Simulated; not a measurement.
# Si2HoCu2, revPBE: a self-consistent calculation at fixed positions

Program: an electronic-structure code (development build), plane waves with its own PAW datasets. The cell is a known structure type with other elements put in, then strained and with its atoms displaced. It was generated, and needn't be a real material.

## Input

Lengths are in Å, energies in eV and positions fractional. Keys for the starting density, mixing and convergence are left out.

```yaml
crystal:
  lattice:
    - [-0.140075, 4.130373, 0.101071]
    - [4.08999, -0.140075, 0.159039]
    - [1.778127, 1.870061, -4.891788]
  atoms:
    - { symbol: Si, position: [0.360908, 0.41994, 0.199018] }
    - { symbol: Si, position: [0.628196, 0.638321, 0.727397] }
    - { symbol: Ho, position: [0.986298, 0.028178, 0.964785] }
    - { symbol: Cu, position: [0.724218, 0.173189, 0.525823] }
    - { symbol: Cu, position: [0.267638, 0.760886, 0.468393] }
kpoints:
  mp_grid: { grid: [5, 5, 4], shift: [0.0, 0.0, 0.0] }
magnetization:
  spin_polarized: false
scf:
  occupations: { method: fermi_dirac }
  lower_state_search: "off"
hamiltonian:
  pseudopotentials: { kind: paw }
  xc: revpbe
basis:
  ecutwfc: 420
```

## Result

- Free energy: -25860.7886 eV per cell, -5172.1577 eV per atom (its zero depends on the PAW datasets)
- Energy extrapolated to zero smearing: -25860.4336 eV per cell
- Valence electrons: 67
- k-points at the start of the run: 51
- Spin: not polarised

Electrons near each atom are the smooth valence density's integral over a sphere (radii in Å: Si 1.40, Ho 1.40, Cu 1.40). The spheres may overlap, only waves up to 11 Å⁻¹ are summed, and the values aren't ionic charges.

| Atom | Electrons |
|---|---|
| Si 1 | 3.43 |
| Si 2 | 3.75 |
| Ho 3 | 18.95 |
| Cu 4 | 18.84 |
| Cu 5 | 18.79 |

Long-wave Fourier components of the smooth valence density, as its integral over the cell times exp(-iG·r), in electrons:

| h k l | d, Å | Re | Im |
|---|---|---|---|
| 0 0 1 | 5.005 | -16.1 | 3.35 |
| 0 1 0 | 3.883 | 21.2 | -0.42 |
| 1 0 0 | 3.883 | 8.77 | 1.16 |
| 1 0 1 | 3.739 | 10.6 | 3.87 |
| 0 1 1 | 3.671 | 9.96 | -0.11 |
| 1 -1 0 | 3.005 | -13.2 | 9.27 |
| 1 1 1 | 2.798 | -12.1 | -5.02 |
| 0 1 -1 | 2.689 | 0.36 | -7.54 |
| 1 0 -1 | 2.663 | 21.9 | -1.79 |
| 1 -1 1 | 2.600 | 36.4 | 1.60 |
| 1 -1 -1 | 2.553 | 38.2 | -4.86 |
| 1 1 0 | 2.544 | 35.7 | 4.56 |
| 1 0 2 | 2.527 | 16.7 | 6.63 |
| 0 0 2 | 2.503 | 34.4 | 5.44 |

This state isn't known to be the ground state.
